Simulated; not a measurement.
# UMn2Si2, PBEsol with spin-orbit coupling: a self-consistent calculation at fixed positions

Program: an electronic-structure code (development build), plane waves with its own PAW datasets. The cell matches entry 1537720 of the Crystallography Open Database, at 1.036 times its volume per atom.

## Input

Lengths are in Å, energies in eV and positions fractional. Keys for the starting density, mixing and convergence are left out.

```yaml
crystal:
  lattice:
    - [-1.98176212, 1.98176212, 5.19801482]
    - [1.98176212, -1.98176212, 5.19801482]
    - [1.98176212, 1.98176212, -5.19801482]
  atoms:
    - { symbol: U, position: [0.0, 0.0, 0.0], spin: 2, spin_axis: [-0.33558, 0.33558, 0.88021] }
    - { symbol: Mn, position: [0.75, 0.25, 0.5], spin: 4.5, spin_axis: [-0.33558, 0.33558, 0.88021] }
    - { symbol: Mn, position: [0.25, 0.75, 0.5], spin: 4.5, spin_axis: [-0.33558, 0.33558, 0.88021] }
    - { symbol: Si, position: [0.375, 0.375, 0.0] }
    - { symbol: Si, position: [0.625, 0.625, 0.0] }
kpoints:
  mp_grid: { grid: [5, 5, 6], shift: [0.0, 0.0, 0.0] }
magnetization:
  noncollinear: true
  spin_orbit: true
scf:
  occupations: { method: fermi_dirac }
hamiltonian:
  pseudopotentials: { kind: paw_fr }
  xc: pbesol
basis:
  ecutwfc: 420
```

## Result

- Free energy: -22971.8737 eV per cell, -4594.3747 eV per atom (its zero depends on the PAW datasets)
- Energy extrapolated to zero smearing: -22971.7552 eV per cell
- Valence electrons: 52
- k-points at the start of the run: 76
- Spin: spinor wavefunctions
- Total spin moment of the cell: about (0.0, 0.0, 1.8) μB

Electrons near each atom are the smooth valence density's integral over a sphere (radii in Å: U 1.40, Mn 1.40, Si 1.40). The spheres may overlap, only waves up to 11 Å⁻¹ are summed, and the values aren't ionic charges. The spin moments are the program's own, under a smooth weight round each atom that overlaps its neighbours', so an atom can show some of a neighbour's spin and they needn't add up to the total.

| Atom | Electrons | Spin moment (x, y, z), μB |
|---|---|---|
| U 1 | 10.78 | 0.00, 0.01, -1.26 |
| Mn 2 | 14.82 | 0.00, -0.01, 1.67 |
| Mn 3 | 14.82 | 0.00, -0.01, 1.67 |
| Si 4 | 3.77 | 0.00, 0.00, 0.00 |
| Si 5 | 3.77 | 0.00, 0.00, 0.00 |

Long-wave Fourier components of the smooth valence density, as the integral over the cell of the density times exp(-iG·r), in electrons:

| h k l | d, Å | Re | Im |
|---|---|---|---|
| 1 1 -1 | 5.198 | -16.3 | 0.00 |
| 0 1 -1 | 3.704 | 4.86 | 0.00 |
| 0 1 0 | 3.704 | 4.86 | 0.00 |
| 1 0 0 | 3.704 | 4.86 | 0.00 |
| 1 0 -1 | 3.704 | 4.86 | 0.00 |
| 0 0 1 | 2.803 | -13.4 | 0.00 |
| 1 -1 0 | 2.803 | -13.4 | 0.00 |
| 1 2 -2 | 2.609 | 5.12 | 0.00 |
| 1 2 -1 | 2.609 | 5.12 | 0.00 |
| 2 1 -1 | 2.609 | 5.12 | 0.00 |
| 2 1 -2 | 2.609 | 5.12 | 0.00 |
| 2 2 -2 | 2.599 | 21.5 | 0.00 |
| 1 1 0 | 2.467 | 21.7 | 0.00 |
| 0 2 -1 | 2.467 | 21.7 | 0.00 |

This state isn't known to be the ground state. An open f shell has many self-consistent states, and a run often ends in a higher one.
